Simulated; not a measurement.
# Nb3Mn3Si3, a composed functional: a self-consistent calculation at fixed positions

Program: an electronic-structure code (development build), plane waves with its own PAW datasets. The cell is a slab in vacuum. It was generated, and needn't be a real material.

## Input

Lengths are in Å, energies in eV and positions fractional. Keys for the starting density, mixing and convergence are left out.

```yaml
crystal:
  lattice:
    - [3.435886, 0.0, 0.0]
    - [-0.206518, -6.499018, 0.0]
    - [0.0, 0.0, 21.33048584]
  atoms:
    - { symbol: Nb, position: [0.484133, 0.952638, 0.39849069] }
    - { symbol: Nb, position: [0.523097, 0.913365, 0.60150931] }
    - { symbol: Nb, position: [0.514322, 0.298271, 0.50034548] }
    - { symbol: Mn, position: [0.021193, 0.58888, 0.56207028] }
    - { symbol: Mn, position: [0.001713, 0.622314, 0.44175252] }
    - { symbol: Mn, position: [0.008483, 0.948542, 0.49744245] }
    - { symbol: Si, position: [0.036368, 0.209217, 0.58414722] }
    - { symbol: Si, position: [0.014313, 0.236486, 0.42076292] }
    - { symbol: Si, position: [0.502496, 0.716206, 0.50194266] }
kpoints:
  mp_grid: { grid: [5, 3, 1], shift: [0.0, 0.5, 0.0] }
magnetization:
  spin_polarized: false
scf:
  occupations: { method: fermi_dirac }
  lower_state_search: "off"
hamiltonian:
  pseudopotentials: { kind: paw }
  xc: { exchange: { rpw86: 0.84, pbe: 0.16 }, correlation: lyp }
efield:
  axis: 3
  dipole_correction: true
basis:
  ecutwfc: 420
```

## Result

- Free energy: -27447.0729 eV per cell, -3049.6748 eV per atom (its zero depends on the PAW datasets)
- Energy extrapolated to zero smearing: -27446.8745 eV per cell
- Valence electrons: 96
- k-points at the start of the run: 8
- Spin: not polarised

Electrons near each atom are the smooth valence density's integral over a sphere (radii in Å: Nb 1.40, Mn 1.40, Si 1.40). The spheres may overlap, only waves up to 11 Å⁻¹ are summed, and the values aren't ionic charges.

| Atom | Electrons |
|---|---|
| Nb 1 | 11.30 |
| Nb 2 | 11.30 |
| Nb 3 | 11.59 |
| Mn 4 | 14.79 |
| Mn 5 | 14.89 |
| Mn 6 | 15.21 |
| Si 7 | 3.67 |
| Si 8 | 3.82 |
| Si 9 | 4.60 |

Long-wave Fourier components of the smooth valence density, as the integral over the cell of the density times exp(-iG·r), in electrons:

| h k l | d, Å | Re | Im |
|---|---|---|---|
| 0 0 1 | 21.331 | -86.6 | 0.28 |
| 0 0 2 | 10.665 | 62.4 | -0.30 |
| 0 0 3 | 7.110 | -33.0 | -0.06 |
| 0 1 0 | 6.499 | 8.57 | 16.5 |
| 0 1 1 | 6.217 | -6.68 | -15.8 |
| 0 1 -1 | 6.217 | -5.27 | -12.8 |
| 0 1 2 | 5.550 | 0.83 | 11.1 |
| 0 1 -2 | 5.550 | -0.96 | 6.01 |
| 0 0 4 | 5.333 | 8.31 | 0.72 |
| 0 1 3 | 4.797 | 5.17 | -4.13 |
| 0 1 -3 | 4.797 | 5.81 | 1.79 |
| 0 0 5 | 4.266 | 6.02 | -1.52 |
| 0 1 4 | 4.122 | -7.29 | -3.06 |
| 0 1 -4 | 4.122 | -5.61 | -8.39 |

This state isn't known to be the ground state. Spin polarisation was switched off, and a magnetic state may lie much lower.
